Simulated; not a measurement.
# CsTa, r2SCAN0: a self-consistent calculation at fixed positions

Program: an electronic-structure code (development build), plane waves with its own PAW datasets. The cell is a known structure type with other elements put in, at an estimated volume. It was generated, and needn't be a real material.

## Input

Lengths are in Å, energies in eV and positions fractional. Keys for the starting density, mixing and convergence are left out.

```yaml
crystal:
  lattice:
    - [4.039346, 0.0, 0.0]
    - [0.0, 4.039346, 0.0]
    - [0.0, 0.0, 4.039346]
  atoms:
    - { symbol: Cs, position: [0.0, 0.0, 0.0] }
    - { symbol: Ta, position: [0.5, 0.5, 0.5] }
kpoints:
  mp_grid: { grid: [3, 3, 3], shift: [0, 0, 0] }
magnetization:
  spin_polarized: false
scf:
  occupations: { method: fermi_dirac }
hamiltonian:
  pseudopotentials: { kind: paw }
  xc: r2scan0
basis:
  ecutwfc: 500
```

## Result

The hybrid ran on the mesh above. Its free energy and density were then corrected to a 5×5×5 mesh, by adding the change that an r2SCAN run showed between the two meshes.

- Free energy: -15619.6951 eV per cell, -7809.8475 eV per atom (its zero depends on the PAW datasets)
- Valence electrons: 22
- k-points at the start of the run: 4
- Spin: not polarised

Electrons near each atom are the smooth valence density's integral over a sphere (radii in Å: Cs 1.40, Ta 1.40). The spheres may overlap, only waves up to 11 Å⁻¹ are summed, and the values aren't ionic charges.

| Atom | Electrons |
|---|---|
| Cs 1 | 6.75 |
| Ta 2 | 10.73 |

Long-wave Fourier components of the smooth valence density, as its integral over the cell times exp(-iG·r), in electrons:

| h k l | d, Å | Re | Im |
|---|---|---|---|
| 0 0 1 | 4.039 | -3.91 | 0.00 |
| 0 1 0 | 4.039 | -3.91 | 0.00 |
| 1 0 0 | 4.039 | -3.91 | 0.00 |
| 0 1 1 | 2.856 | 8.60 | 0.00 |
| 0 1 -1 | 2.856 | 8.60 | 0.00 |
| 1 0 1 | 2.856 | 8.60 | 0.00 |
| 1 0 -1 | 2.856 | 8.60 | 0.00 |
| 1 1 0 | 2.856 | 8.60 | 0.00 |
| 1 -1 0 | 2.856 | 8.60 | 0.00 |
| 1 1 1 | 2.332 | -2.85 | 0.00 |
| 1 1 -1 | 2.332 | -2.85 | 0.00 |
| 1 -1 1 | 2.332 | -2.85 | 0.00 |
| 1 -1 -1 | 2.332 | -2.85 | 0.00 |
| 0 0 2 | 2.020 | 4.68 | 0.00 |

This state isn't known to be the ground state.
